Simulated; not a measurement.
# V2H, PBE: a self-consistent calculation at fixed positions

Program: an electronic-structure code (development build), plane waves with its own PAW datasets. The cell is strained, with displaced atoms. It was generated, and needn't be a real material.

## Input

Lengths are in Å, energies in eV and positions fractional. Keys for the starting density, mixing and convergence are left out.

```yaml
crystal:
  lattice:
    - [2.269156, 1.500069, -0.010224]
    - [2.262487, -1.490154, -0.004761]
    - [0.449252, 0.009035, -4.450127]
  atoms:
    - { symbol: V, position: [0.973731, 0.016941, 0.014582] }
    - { symbol: V, position: [0.507738, 0.458412, 0.518272] }
    - { symbol: H, position: [0.771282, 0.714933, 0.74929] }
kpoints:
  mp_grid: { grid: [7, 7, 4], shift: [0.5, 0.5, 0.0] }
magnetization:
  spin_polarized: false
scf:
  occupations: { method: fermi_dirac }
  lower_state_search: "off"
hamiltonian:
  pseudopotentials: { kind: paw }
  xc: pbe
basis:
  ecutwfc: 420
```

## Result

- Free energy: -5840.8912 eV per cell, -1946.9637 eV per atom (its zero depends on the PAW datasets)
- Energy extrapolated to zero smearing: -5840.8518 eV per cell
- Valence electrons: 27
- k-points at the start of the run: 99
- Spin: not polarised

Electrons near each atom are the smooth valence density's integral over a sphere (radii in Å: V 1.40, H 0.66). The spheres may overlap, only waves up to 11 Å⁻¹ are summed, and the values aren't ionic charges.

| Atom | Electrons |
|---|---|
| V 1 | 12.42 |
| V 2 | 12.49 |
| H 3 | 0.78 |

Long-wave Fourier components of the smooth valence density, as its integral over the cell times exp(-iG·r), in electrons:

| h k l | d, Å | Re | Im |
|---|---|---|---|
| 0 0 1 | 4.449 | 0.01 | 1.01 |
| 1 0 0 | 2.496 | -0.02 | 2.08 |
| 0 1 0 | 2.487 | 0.07 | -2.07 |
| 1 1 0 | 2.254 | 12.3 | 1.69 |
| 1 0 1 | 2.236 | 12.2 | -0.51 |
| 0 0 2 | 2.224 | 11.9 | -2.62 |
| 0 1 1 | 2.223 | 12.1 | -0.44 |
| 1 0 -1 | 2.123 | 12.4 | 1.87 |
| 0 1 -1 | 2.122 | 12.1 | 2.23 |
| 1 1 1 | 2.100 | 0.08 | -1.17 |
| 1 1 -1 | 1.931 | 0.20 | -0.55 |
| 1 0 2 | 1.713 | 0.14 | 0.85 |
| 0 1 2 | 1.704 | -0.10 | -1.76 |
| 1 1 2 | 1.672 | 9.16 | -0.58 |

This state isn't known to be the ground state.
